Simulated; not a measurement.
# BrNC7H4, r2SCAN: a self-consistent calculation at fixed positions

Program: an electronic-structure code (development build), plane waves with its own PAW datasets. The cell is strained, with displaced atoms. It was generated, and needn't be a real material.

## Input

Lengths are in Å, energies in eV and positions fractional. Keys for the starting density, mixing and convergence are left out.

```yaml
crystal:
  lattice:
    - [4.835301, 4.463036, 0.052681]
    - [4.659587, -4.267374, 0.044383]
    - [-0.020903, -0.003572, -4.143057]
  atoms:
    - { symbol: Br, position: [0.100811, 0.103142, 0.009188] }
    - { symbol: "N", position: [0.771202, 0.766464, 0.818094] }
    - { symbol: C, position: [0.276968, 0.278856, 0.212799] }
    - { symbol: C, position: [0.480253, 0.200224, 0.290435] }
    - { symbol: C, position: [0.199609, 0.482552, 0.289491] }
    - { symbol: H, position: [0.541572, 0.041812, 0.228631] }
    - { symbol: H, position: [0.043957, 0.539533, 0.223598] }
    - { symbol: C, position: [0.611862, 0.329727, 0.451807] }
    - { symbol: C, position: [0.325047, 0.608842, 0.450093] }
    - { symbol: H, position: [0.77009, 0.270136, 0.514269] }
    - { symbol: H, position: [0.27217, 0.768495, 0.512578] }
    - { symbol: C, position: [0.531977, 0.531903, 0.53586] }
    - { symbol: C, position: [0.665374, 0.667627, 0.695689] }
kpoints:
  mp_grid: { grid: [3, 3, 4], shift: [0.5, 0.0, 0.0] }
magnetization:
  spin_polarized: false
scf:
  occupations: { method: fermi_dirac }
  lower_state_search: "off"
hamiltonian:
  pseudopotentials: { kind: paw }
  xc: r2scan
basis:
  ecutwfc: 500
```

## Result

- Free energy: -5001.3717 eV per cell, -384.7209 eV per atom (its zero depends on the PAW datasets)
- Energy extrapolated to zero smearing: -5001.3717 eV per cell
- Valence electrons: 44
- k-points at the start of the run: 19
- Spin: not polarised

Electrons near each atom are the smooth valence density's integral over a sphere (radii in Å: Br 1.40, N 1.02, C 1.06, H 0.66). The spheres may overlap, only waves up to 11 Å⁻¹ are summed, and the values aren't ionic charges.

| Atom | Electrons |
|---|---|
| Br 1 | 6.27 |
| N 2 | 5.46 |
| C 3 | 4.55 |
| C 4 | 4.65 |
| C 5 | 4.80 |
| H 6 | 0.88 |
| H 7 | 0.87 |
| C 8 | 4.68 |
| C 9 | 4.68 |
| H 10 | 0.85 |
| H 11 | 0.90 |
| C 12 | 4.77 |
| C 13 | 5.22 |

Long-wave Fourier components of the smooth valence density, as its integral over the cell times exp(-iG·r), in electrons:

| h k l | d, Å | Re | Im |
|---|---|---|---|
| 1 0 0 | 6.557 | -7.25 | -3.27 |
| 0 1 0 | 6.296 | -7.54 | -3.16 |
| 1 1 0 | 4.744 | -0.98 | 2.26 |
| 1 -1 0 | 4.362 | 12.2 | 0.03 |
| 0 0 1 | 4.143 | -5.50 | -4.93 |
| 1 0 -1 | 3.521 | 20.9 | -2.72 |
| 1 0 1 | 3.484 | -1.68 | 0.62 |
| 0 1 -1 | 3.475 | 20.5 | -2.71 |
| 0 1 1 | 3.446 | -1.68 | 0.60 |
| 2 0 0 | 3.278 | -4.57 | -6.12 |
| 0 2 0 | 3.148 | -4.40 | -5.90 |
| 1 1 -1 | 3.144 | -15.5 | -3.37 |
| 1 1 1 | 3.097 | -0.49 | -3.12 |
| 2 1 0 | 3.013 | -0.16 | -4.59 |

This state isn't known to be the ground state.
